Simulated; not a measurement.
# LiCoO2, PBE: a self-consistent calculation at fixed positions

Program: an electronic-structure code (development build), plane waves with its own PAW datasets. The cell is strained, with displaced atoms. It was generated, and needn't be a real material.

## Input

Lengths are in Å, energies in eV and positions fractional. Keys for the starting density, mixing and convergence are left out.

```yaml
crystal:
  lattice:
    - [1.43504, 2.423064, 0.036906]
    - [-1.431614, 2.421086, 0.003167]
    - [0.054996, -1.576221, 4.790797]
  atoms:
    - { symbol: Li, position: [0.021347, 0.963215, 0.014561] }
    - { symbol: Co, position: [0.458547, 0.534574, 0.484734] }
    - { symbol: O, position: [0.194705, 0.269977, 0.733367] }
    - { symbol: O, position: [0.802223, 0.714494, 0.317235] }
kpoints:
  mp_grid: { grid: [7, 7, 4], shift: [0.0, 0.0, 0.5] }
magnetization:
  spin_polarized: false
scf:
  occupations: { method: fermi_dirac }
  lower_state_search: "off"
hamiltonian:
  pseudopotentials: { kind: paw }
  xc: pbe
basis:
  ecutwfc: 420
```

## Result

- Free energy: -6465.7358 eV per cell, -1616.4339 eV per atom (its zero depends on the PAW datasets)
- Energy extrapolated to zero smearing: -6465.7323 eV per cell
- Valence electrons: 32
- k-points at the start of the run: 98
- Spin: not polarised

Electrons near each atom are the smooth valence density's integral over a sphere (radii in Å: Li 1.40, Co 1.39, O 0.95). The spheres may overlap, only waves up to 11 Å⁻¹ are summed, and the values aren't ionic charges.

| Atom | Electrons |
|---|---|
| Li 1 | 3.25 |
| Co 2 | 18.25 |
| O 3 | 5.66 |
| O 4 | 5.87 |

Long-wave Fourier components of the smooth valence density, as its integral over the cell times exp(-iG·r), in electrons:

| h k l | d, Å | Re | Im |
|---|---|---|---|
| 0 0 1 | 4.803 | -15.1 | -1.13 |
| 1 0 0 | 2.444 | -6.60 | -3.06 |
| 0 1 0 | 2.425 | -10.5 | 2.70 |
| 0 0 2 | 2.401 | 6.20 | 3.85 |
| 1 1 -1 | 2.382 | -8.61 | 1.02 |
| 0 1 -1 | 2.341 | 5.32 | -4.20 |
| 1 0 -1 | 2.314 | 5.16 | 0.48 |
| 1 1 0 | 2.307 | 5.26 | 0.21 |
| 1 0 1 | 2.063 | 15.8 | 2.32 |
| 0 1 1 | 2.023 | 17.1 | -1.61 |
| 1 1 -2 | 1.995 | 16.1 | 1.04 |
| 0 1 -2 | 1.884 | -3.67 | 5.46 |
| 1 1 1 | 1.869 | -5.30 | -1.44 |
| 1 0 -2 | 1.849 | -6.59 | -0.25 |

This state isn't known to be the ground state.
